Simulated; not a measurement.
# Tb2Ni2Zn3, r2SCAN: a self-consistent calculation at fixed positions

Program: an electronic-structure code (development build), plane waves with its own PAW datasets. The cell is a known structure type with other elements put in, at an estimated volume. It was generated, and needn't be a real material.

## Input

Lengths are in Å, energies in eV and positions fractional. Keys for the starting density, mixing and convergence are left out.

```yaml
crystal:
  lattice:
    - [3.924511, 0.0, 0.0]
    - [1.962256, -10.456848, 0.0]
    - [0.0, 0.0, -3.608384]
  atoms:
    - { symbol: Tb, position: [0.17641, 0.64718, 0.0] }
    - { symbol: Tb, position: [0.82359, 0.35282, 0.0] }
    - { symbol: Ni, position: [0.28698, 0.42604, 0.5] }
    - { symbol: Ni, position: [0.71302, 0.57396, 0.5] }
    - { symbol: Zn, position: [0.4198, 0.1604, 0.5] }
    - { symbol: Zn, position: [0.5802, 0.8396, 0.5] }
    - { symbol: Zn, position: [0.0, 0.0, 0.0] }
kpoints:
  mp_grid: { grid: [5, 2, 5], shift: [0.5, 0.5, 0.0] }
magnetization:
  spin_polarized: false
scf:
  occupations: { method: fermi_dirac }
  lower_state_search: standard
hamiltonian:
  pseudopotentials: { kind: paw }
  xc: r2scan
basis:
  ecutwfc: 500
```

## Result

- Free energy: -41570.8275 eV per cell, -5938.6896 eV per atom (its zero depends on the PAW datasets)
- Energy extrapolated to zero smearing: -41570.6912 eV per cell
- Valence electrons: 110
- k-points at the start of the run: 15
- Spin: not polarised

Electrons near each atom are the smooth valence density's integral over a sphere (radii in Å: Tb 1.40, Ni 1.38, Zn 1.40). The spheres may overlap, only waves up to 11 Å⁻¹ are summed, and the values aren't ionic charges.

| Atom | Electrons |
|---|---|
| Tb 1 | 16.87 |
| Tb 2 | 16.87 |
| Ni 3 | 17.77 |
| Ni 4 | 17.77 |
| Zn 5 | 10.98 |
| Zn 6 | 10.98 |
| Zn 7 | 10.88 |

Long-wave Fourier components of the smooth valence density, as its integral over the cell times exp(-iG·r), in electrons:

| h k l | d, Å | Re | Im |
|---|---|---|---|
| 0 1 0 | 10.457 | -29.2 | 0.00 |
| 0 2 0 | 5.228 | 12.4 | 0.00 |
| 1 0 0 | 3.857 | -1.96 | 0.00 |
| 1 1 0 | 3.857 | -1.96 | 0.00 |
| 0 0 1 | 3.608 | -12.6 | 0.00 |
| 0 3 0 | 3.486 | 9.90 | 0.00 |
| 1 2 0 | 3.420 | 1.65 | 0.00 |
| 1 -1 0 | 3.420 | 1.64 | 0.00 |
| 0 1 1 | 3.411 | 10.0 | 0.00 |
| 0 1 -1 | 3.411 | 10.0 | 0.00 |
| 0 2 1 | 2.970 | -6.88 | 0.00 |
| 0 2 -1 | 2.970 | -6.88 | 0.00 |
| 1 3 0 | 2.862 | 13.7 | 0.00 |
| 1 -2 0 | 2.862 | 13.6 | 0.00 |

This state isn't known to be the ground state.
